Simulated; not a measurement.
# O9BaTa2Bi2, r2SCAN: a self-consistent calculation at fixed positions

Program: an electronic-structure code (development build), plane waves with its own PAW datasets. The cell is a known structure type with other elements put in, at an estimated volume, with no exact symmetry. It was generated, and needn't be a real material.

## Input

Lengths are in Å, energies in eV and positions fractional. Keys for the starting density, mixing and convergence are left out.

```yaml
crystal:
  lattice:
    - [0.03247105, 3.92822521, 0.02108801]
    - [3.94805986, 0.03247105, 0.03611264]
    - [1.87260282, 1.91163999, -12.93514714]
  atoms:
    - { symbol: O, position: [0.345497, 0.343444, 0.320261] }
    - { symbol: O, position: [0.663759, 0.658449, 0.679513] }
    - { symbol: Ba, position: [0.998934, 0.986222, 0.000405] }
    - { symbol: Ta, position: [0.414399, 0.414167, 0.175778] }
    - { symbol: Ta, position: [0.599505, 0.586928, 0.828682] }
    - { symbol: O, position: [0.504379, 0.510886, 0.001052] }
    - { symbol: O, position: [0.751146, 0.249368, 0.501034] }
    - { symbol: O, position: [0.245563, 0.757966, 0.499553] }
    - { symbol: O, position: [0.9213, 0.421986, 0.165924] }
    - { symbol: O, position: [0.424597, 0.926421, 0.156075] }
    - { symbol: O, position: [0.076809, 0.581435, 0.839432] }
    - { symbol: O, position: [0.595301, 0.079502, 0.842645] }
    - { symbol: Bi, position: [0.205825, 0.207369, 0.59445] }
    - { symbol: Bi, position: [0.795085, 0.80358, 0.400049] }
kpoints:
  mp_grid: { grid: [5, 5, 2], shift: [0.5, 0.0, 0.0] }
magnetization:
  spin_polarized: false
scf:
  occupations: { method: fermi_dirac, width: 0.0756 }
  lower_state_search: "off"
hamiltonian:
  pseudopotentials: { kind: paw }
  xc: r2scan
basis:
  ecutwfc: 500
```

## Result

- Free energy: -55804.4873 eV per cell, -3986.0348 eV per atom (its zero depends on the PAW datasets)
- Energy extrapolated to zero smearing: -55804.4873 eV per cell
- Valence electrons: 120
- k-points at the start of the run: 26
- Spin: not polarised

Electrons near each atom are the smooth valence density's integral over a sphere (radii in Å: O 0.95, Ba 1.40, Ta 1.40, Bi 1.40). The spheres may overlap, only waves up to 11 Å⁻¹ are summed, and the values aren't ionic charges.

| Atom | Electrons |
|---|---|
| O 1 | 5.70 |
| O 2 | 5.66 |
| Ba 3 | 7.44 |
| Ta 4 | 11.87 |
| Ta 5 | 11.82 |
| O 6 | 5.72 |
| O 7 | 5.67 |
| O 8 | 5.67 |
| O 9 | 5.84 |
| O 10 | 5.82 |
| O 11 | 5.85 |
| O 12 | 5.83 |
| Bi 13 | 12.51 |
| Bi 14 | 12.47 |

Long-wave Fourier components of the smooth valence density, as its integral over the cell times exp(-iG·r), in electrons:

| h k l | d, Å | Re | Im |
|---|---|---|---|
| 0 0 1 | 12.962 | -0.92 | -0.66 |
| 0 0 2 | 6.481 | 4.04 | 0.58 |
| 0 0 3 | 4.321 | -22.1 | 1.35 |
| 0 1 0 | 3.913 | -13.6 | 0.60 |
| 0 1 1 | 3.892 | -13.6 | 1.10 |
| 1 0 0 | 3.889 | -13.4 | 1.55 |
| 1 0 1 | 3.877 | -14.1 | 1.71 |
| 0 1 -1 | 3.615 | -3.76 | 1.40 |
| 1 0 -1 | 3.590 | -3.27 | 0.14 |
| 0 1 2 | 3.566 | -3.21 | 0.70 |
| 1 0 2 | 3.562 | -5.89 | -0.49 |
| 0 0 4 | 3.240 | -13.4 | -0.58 |
| 0 1 -2 | 3.168 | 25.9 | 0.17 |
| 1 0 -2 | 3.147 | 24.8 | -1.46 |

This state isn't known to be the ground state.
